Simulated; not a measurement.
# Y2Al2Se6, LDA with spin-orbit coupling: a self-consistent calculation at fixed positions

Program: an electronic-structure code (development build), plane waves with its own PAW datasets. The cell is a known structure type with other elements put in, at an estimated volume. It was generated, and needn't be a real material.

## Input

Lengths are in Å, energies in eV and positions fractional. Keys for the starting density, mixing and convergence are left out.

```yaml
crystal:
  lattice:
    - [2.266454, 3.925609, 0.0]
    - [-2.266454, 3.925609, 0.0]
    - [0.0, 0.0, 12.958204]
  atoms:
    - { symbol: "Y", position: [0.0, 0.0, 0.0] }
    - { symbol: "Y", position: [0.0, 0.0, 0.5] }
    - { symbol: Al, position: [0.3333, 0.3334, 0.25] }
    - { symbol: Al, position: [0.6666, 0.6667, 0.75] }
    - { symbol: Se, position: [0.0, 0.0, 0.25] }
    - { symbol: Se, position: [0.0, 0.0, 0.75] }
    - { symbol: Se, position: [0.3333, 0.3334, 0.077] }
    - { symbol: Se, position: [0.6666, 0.6667, 0.577] }
    - { symbol: Se, position: [0.3333, 0.3334, 0.423] }
    - { symbol: Se, position: [0.6667, 0.6667, 0.923] }
kpoints:
  mp_grid: { grid: [5, 5, 2], shift: [0.0, 0.0, 0.0] }
magnetization:
  noncollinear: true
  spin_orbit: true
scf:
  occupations: { method: fermi_dirac, width: 0.0941 }
hamiltonian:
  pseudopotentials: { kind: paw_fr }
  xc: lda
basis:
  ecutwfc: 420
```

## Result

- Free energy: -40830.0590 eV per cell, -4083.0059 eV per atom (its zero depends on the PAW datasets)
- Energy extrapolated to zero smearing: -40830.0577 eV per cell
- Valence electrons: 124
- k-points at the start of the run: 26
- Spin: spinor wavefunctions, with every site's spin moment under 0.01 μB

Electrons near each atom are the smooth valence density's integral over a sphere (radii in Å: Y 1.40, Al 1.40, Se 1.40). The spheres may overlap, only waves up to 11 Å⁻¹ are summed, and the values aren't ionic charges.

| Atom | Electrons |
|---|---|
| Y 1 | 8.91 |
| Y 2 | 8.91 |
| Al 3 | 2.38 |
| Al 4 | 2.38 |
| Se 5 | 15.09 |
| Se 6 | 15.09 |
| Se 7 | 15.33 |
| Se 8 | 15.33 |
| Se 9 | 15.33 |
| Se 10 | 15.33 |

Long-wave Fourier components of the smooth valence density, as its integral over the cell times exp(-iG·r), in electrons:

| h k l | d, Å | Re | Im |
|---|---|---|---|
| 0 0 2 | 6.479 | 17.9 | 0.00 |
| 1 0 0 | 3.926 | 12.5 | 0.00 |
| 0 1 0 | 3.926 | 12.4 | 0.01 |
| 1 1 0 | 3.926 | 12.5 | 0.00 |
| 1 0 1 | 3.757 | -21.7 | 0.00 |
| 1 0 -1 | 3.757 | 21.7 | 0.01 |
| 0 1 1 | 3.757 | -21.7 | 0.01 |
| 0 1 -1 | 3.757 | 21.7 | -0.01 |
| 1 1 1 | 3.757 | 21.7 | 0.00 |
| 1 1 -1 | 3.757 | -21.7 | 0.01 |
| 1 0 2 | 3.357 | -24.3 | 0.00 |
| 1 0 -2 | 3.357 | -24.3 | -0.01 |
| 0 1 2 | 3.357 | -24.3 | 0.00 |
| 0 1 -2 | 3.357 | -24.3 | 0.00 |

This state isn't known to be the ground state.
